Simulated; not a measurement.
# Co2Nb2Cl8, r2SCAN: a self-consistent calculation at fixed positions

Program: an electronic-structure code (development build), plane waves with its own PAW datasets. The cell is a known structure type with other elements put in, at an estimated volume. It was generated, and needn't be a real material.

## Input

Lengths are in Å, energies in eV and positions fractional. Keys for the starting density, mixing and convergence are left out.

```yaml
crystal:
  lattice:
    - [0.0, 4.957332, 0.0]
    - [8.019136, -2.478666, 0.0]
    - [2.603664, 0.0, -8.207803]
  atoms:
    - { symbol: Co, position: [0.1947, 0.3894, 0.1998] }
    - { symbol: Co, position: [0.8053, 0.6106, 0.8002] }
    - { symbol: Nb, position: [0.1026, 0.2052, 0.7678] }
    - { symbol: Nb, position: [0.8974, 0.7948, 0.2322] }
    - { symbol: Cl, position: [0.263, 0.526, 0.857] }
    - { symbol: Cl, position: [0.737, 0.474, 0.143] }
    - { symbol: Cl, position: [0.36, 0.72, 0.202] }
    - { symbol: Cl, position: [0.64, 0.28, 0.798] }
    - { symbol: Cl, position: [0.059, 0.118, 0.133] }
    - { symbol: Cl, position: [0.941, 0.882, 0.867] }
    - { symbol: Cl, position: [0.137, 0.274, 0.488] }
    - { symbol: Cl, position: [0.863, 0.726, 0.512] }
kpoints:
  mp_grid: { grid: [4, 3, 3], shift: [0.0, 0.5, 0.5] }
magnetization:
  spin_polarized: false
scf:
  occupations: { method: fermi_dirac }
  lower_state_search: "off"
hamiltonian:
  pseudopotentials: { kind: paw }
  xc: r2scan
basis:
  ecutwfc: 500
```

## Result

- Free energy: -28064.6835 eV per cell, -2338.7236 eV per atom (its zero depends on the PAW datasets)
- Energy extrapolated to zero smearing: -28064.3498 eV per cell
- Valence electrons: 116
- k-points at the start of the run: 19
- Spin: not polarised

Electrons near each atom are the smooth valence density's integral over a sphere (radii in Å: Co 1.39, Nb 1.40, Cl 1.28). The spheres may overlap, only waves up to 11 Å⁻¹ are summed, and the values aren't ionic charges.

| Atom | Electrons |
|---|---|
| Co 1 | 16.13 |
| Co 2 | 16.13 |
| Nb 3 | 11.12 |
| Nb 4 | 11.12 |
| Cl 5 | 6.19 |
| Cl 6 | 6.19 |
| Cl 7 | 6.25 |
| Cl 8 | 6.25 |
| Cl 9 | 6.26 |
| Cl 10 | 6.26 |
| Cl 11 | 6.30 |
| Cl 12 | 6.30 |

Long-wave Fourier components of the smooth valence density, as its integral over the cell times exp(-iG·r), in electrons:

| h k l | d, Å | Re | Im |
|---|---|---|---|
| 0 0 1 | 8.208 | 20.2 | 0.00 |
| 0 1 0 | 7.644 | -25.7 | 0.00 |
| 0 1 1 | 6.694 | -2.57 | 0.00 |
| 0 1 -1 | 4.903 | -9.63 | 0.00 |
| 1 0 0 | 4.716 | 34.3 | 0.00 |
| 1 -1 0 | 4.716 | 34.3 | 0.00 |
| 1 0 1 | 4.264 | -15.8 | 0.00 |
| 1 -1 -1 | 4.264 | -15.8 | 0.00 |
| 0 1 2 | 4.181 | 6.05 | 0.00 |
| 0 0 2 | 4.104 | -41.5 | 0.00 |
| 0 2 1 | 3.952 | 40.0 | 0.00 |
| 1 0 -1 | 3.933 | 19.4 | 0.00 |
| 1 -1 1 | 3.933 | 19.4 | 0.00 |
| 0 2 0 | 3.822 | -16.8 | 0.00 |

This state isn't known to be the ground state.
